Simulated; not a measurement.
# Y2Tl2O6, PBEsol with spin-orbit coupling: a self-consistent calculation at fixed positions

Program: an electronic-structure code (development build), plane waves with its own PAW datasets. The cell is a known structure type with other elements put in, then strained and with its atoms displaced. It was generated, and needn't be a real material.

## Input

Lengths are in Å, energies in eV and positions fractional. Keys for the starting density, mixing and convergence are left out.

```yaml
crystal:
  lattice:
    - [2.023026, 3.396824, 0.051429]
    - [-2.014102, 3.391672, 0.028002]
    - [0.066971, 0.131097, 11.291962]
  atoms:
    - { symbol: "Y", position: [0.975557, 0.05293, 0.016126] }
    - { symbol: "Y", position: [0.01621, 0.99788, 0.498312] }
    - { symbol: Tl, position: [0.35466, 0.34039, 0.251574] }
    - { symbol: Tl, position: [0.664158, 0.684762, 0.737248] }
    - { symbol: O, position: [0.01758, 0.978968, 0.244157] }
    - { symbol: O, position: [0.03307, 0.97934, 0.74226] }
    - { symbol: O, position: [0.284441, 0.370363, 0.079944] }
    - { symbol: O, position: [0.703579, 0.667573, 0.559074] }
    - { symbol: O, position: [0.330386, 0.348953, 0.433169] }
    - { symbol: O, position: [0.696336, 0.671955, 0.903332] }
kpoints:
  mp_grid: { grid: [5, 5, 2], shift: [0.5, 0.0, 0.5] }
magnetization:
  noncollinear: true
  spin_orbit: true
scf:
  occupations: { method: fermi_dirac, width: 0.0198 }
hamiltonian:
  pseudopotentials: { kind: paw_fr }
  xc: pbesol
basis:
  ecutwfc: 420
```

## Result

- Free energy: -33621.6113 eV per cell, -3362.1611 eV per atom (its zero depends on the PAW datasets)
- Energy extrapolated to zero smearing: -33621.6113 eV per cell
- Valence electrons: 84
- k-points at the start of the run: 25
- Spin: spinor wavefunctions, with every site's spin moment under 0.01 μB

Electrons near each atom are the smooth valence density's integral over a sphere (radii in Å: Y 1.40, Tl 1.40, O 0.95). The spheres may overlap, only waves up to 11 Å⁻¹ are summed, and the values aren't ionic charges.

| Atom | Electrons |
|---|---|
| Y 1 | 8.68 |
| Y 2 | 8.79 |
| Tl 3 | 11.65 |
| Tl 4 | 11.79 |
| O 5 | 5.59 |
| O 6 | 5.57 |
| O 7 | 5.71 |
| O 8 | 5.69 |
| O 9 | 5.65 |
| O 10 | 5.68 |

Long-wave Fourier components of the smooth valence density, as its integral over the cell times exp(-iG·r), in electrons:

| h k l | d, Å | Re | Im |
|---|---|---|---|
| 0 0 1 | 11.289 | -2.13 | -0.84 |
| 0 0 2 | 5.644 | -2.56 | -2.97 |
| 0 0 3 | 3.763 | -2.66 | -2.29 |
| 1 0 0 | 3.473 | 6.44 | -0.48 |
| 0 1 0 | 3.466 | 3.16 | 1.01 |
| 1 1 0 | 3.394 | 2.86 | 0.45 |
| 1 0 1 | 3.340 | -18.9 | 0.27 |
| 0 1 1 | 3.315 | -20.8 | -1.40 |
| 0 1 -1 | 3.312 | 20.6 | -3.37 |
| 1 0 -1 | 3.299 | 21.5 | 0.07 |
| 1 1 1 | 3.271 | 20.5 | -3.52 |
| 1 1 -1 | 3.229 | -20.1 | 3.13 |
| 1 0 2 | 2.987 | 4.76 | -1.58 |
| 0 1 2 | 2.956 | 1.34 | -4.18 |

This state isn't known to be the ground state.
